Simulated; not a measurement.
# Co2Er4, a composed functional: a self-consistent calculation at fixed positions

Program: an electronic-structure code (development build), plane waves with its own PAW datasets. The cell is a known structure type with other elements put in, at an estimated volume. It was generated, and needn't be a real material.

## Input

Lengths are in Å, energies in eV and positions fractional. Keys for the starting density, mixing and convergence are left out.

```yaml
crystal:
  lattice:
    - [5.778065, 0.0, 0.0]
    - [0.0, 5.778065, 0.0]
    - [0.0, 0.0, 3.832078]
  atoms:
    - { symbol: Co, position: [0.0, 0.0, 0.0] }
    - { symbol: Co, position: [0.5, 0.5, 0.5] }
    - { symbol: Er, position: [0.3012, 0.3012, 0.0] }
    - { symbol: Er, position: [0.1988, 0.8012, 0.5] }
    - { symbol: Er, position: [0.6988, 0.6988, 0.0] }
    - { symbol: Er, position: [0.8012, 0.1988, 0.5] }
kpoints:
  mp_grid: { grid: [3, 3, 5], shift: [0.5, 0.5, 0.0] }
magnetization:
  spin_polarized: false
scf:
  occupations: { method: fermi_dirac, width: 0.0269 }
  lower_state_search: "off"
hamiltonian:
  pseudopotentials: { kind: paw }
  xc:
    exchange: { pbe: { weight: 1.0, kappa: 0.814, mu: 0.1282 } }
    correlation: lda
basis:
  ecutwfc: 420
```

## Result

- Free energy: -58415.3929 eV per cell, -9735.8988 eV per atom (its zero depends on the PAW datasets)
- Energy extrapolated to zero smearing: -58415.2686 eV per cell
- Valence electrons: 122
- k-points at the start of the run: 9
- Spin: not polarised

Electrons near each atom are the smooth valence density's integral over a sphere (radii in Å: Co 1.39, Er 1.40). The spheres may overlap, only waves up to 11 Å⁻¹ are summed, and the values aren't ionic charges.

| Atom | Electrons |
|---|---|
| Co 1 | 17.20 |
| Co 2 | 17.20 |
| Er 3 | 20.33 |
| Er 4 | 20.33 |
| Er 5 | 20.33 |
| Er 6 | 20.33 |

Long-wave Fourier components of the smooth valence density, as its integral over the cell times exp(-iG·r), in electrons:

| h k l | d, Å | Re | Im |
|---|---|---|---|
| 1 1 0 | 4.086 | 35.9 | 0.00 |
| 1 -1 0 | 4.086 | 35.9 | 0.00 |
| 0 1 1 | 3.194 | 7.09 | 0.00 |
| 0 1 -1 | 3.194 | 7.09 | 0.00 |
| 1 0 1 | 3.194 | 7.09 | 0.00 |
| 1 0 -1 | 3.194 | 7.09 | 0.00 |
| 0 2 0 | 2.889 | -20.7 | 0.00 |
| 2 0 0 | 2.889 | -20.7 | 0.00 |
| 1 1 1 | 2.795 | -50.0 | 0.00 |
| 1 1 -1 | 2.795 | -50.0 | 0.00 |
| 1 -1 1 | 2.795 | 50.0 | 0.00 |
| 1 -1 -1 | 2.795 | 50.0 | 0.00 |
| 1 2 0 | 2.584 | 29.8 | 0.00 |
| 1 -2 0 | 2.584 | -29.8 | 0.00 |

This state isn't known to be the ground state.
